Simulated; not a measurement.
# MoNiF6, r2SCAN: a self-consistent calculation at fixed positions

Program: an electronic-structure code (development build), plane waves with its own PAW datasets. The cell is a known structure type with other elements put in, at an estimated volume. It was generated, and needn't be a real material.

## Input

Lengths are in Å, energies in eV and positions fractional. Keys for the starting density, mixing and convergence are left out.

```yaml
crystal:
  lattice:
    - [2.44293255, 4.23128132, 0.0]
    - [-2.44293255, 4.23128132, 0.0]
    - [0.0, -2.82085091, 4.37633764]
  atoms:
    - { symbol: Mo, position: [0.5, 0.5, 0.5] }
    - { symbol: Ni, position: [0.0, 0.0, 0.0] }
    - { symbol: F, position: [0.239, 0.619, 0.76] }
    - { symbol: F, position: [0.902, 0.239, 0.76] }
    - { symbol: F, position: [0.619, 0.902, 0.76] }
    - { symbol: F, position: [0.761, 0.381, 0.24] }
    - { symbol: F, position: [0.098, 0.761, 0.24] }
    - { symbol: F, position: [0.381, 0.098, 0.24] }
kpoints:
  mp_grid: { grid: [5, 5, 4], shift: [0.0, 0.0, 0.0] }
magnetization:
  spin_polarized: true
scf:
  occupations: { method: tetrahedron }
hamiltonian:
  pseudopotentials: { kind: paw }
  xc: r2scan
basis:
  ecutwfc: 500
```

## Result

- Free energy: -15673.4565 eV per cell, -1959.1821 eV per atom (its zero depends on the PAW datasets)
- Valence electrons: 74
- k-points at the start of the run: 51
- Spin: collinear
- Total spin moment of the cell: about 0.0 μB

Electrons near each atom are the smooth valence density's integral over a sphere (radii in Å: Mo 1.40, Ni 1.38, F 0.96). The spheres may overlap, only waves up to 11 Å⁻¹ are summed, and the values aren't ionic charges. The spin moments are the program's own, from other spheres that don't overlap.

| Atom | Electrons | Spin moment, μB |
|---|---|---|
| Mo 1 | 12.92 | 1.12 |
| Ni 2 | 19.03 | -1.67 |
| F 3 | 6.80 | -0.01 |
| F 4 | 6.80 | -0.01 |
| F 5 | 6.80 | -0.01 |
| F 6 | 6.80 | -0.01 |
| F 7 | 6.80 | -0.01 |
| F 8 | 6.80 | -0.01 |

Long-wave Fourier components of the smooth valence density, as its integral over the cell times exp(-iG·r), in electrons:

| h k l | d, Å | Re | Im |
|---|---|---|---|
| 0 0 1 | 4.376 | 7.69 | 0.00 |
| 1 0 0 | 4.027 | 7.38 | 0.00 |
| 0 1 0 | 4.027 | 7.38 | 0.00 |
| 1 1 -1 | 4.027 | 7.38 | 0.00 |
| 1 0 -1 | 3.557 | 26.1 | 0.00 |
| 1 1 0 | 3.557 | 26.1 | 0.00 |
| 0 1 -1 | 3.557 | 26.1 | 0.00 |
| 1 0 1 | 2.593 | 16.5 | 0.00 |
| 0 1 1 | 2.593 | 16.5 | 0.00 |
| 1 1 -2 | 2.593 | 16.5 | 0.00 |
| 2 1 -1 | 2.443 | 4.03 | 0.00 |
| 1 -1 0 | 2.443 | 4.03 | 0.00 |
| 1 2 -1 | 2.443 | 4.03 | 0.00 |
| 1 0 -2 | 2.231 | 4.98 | 0.00 |

This state isn't known to be the ground state.
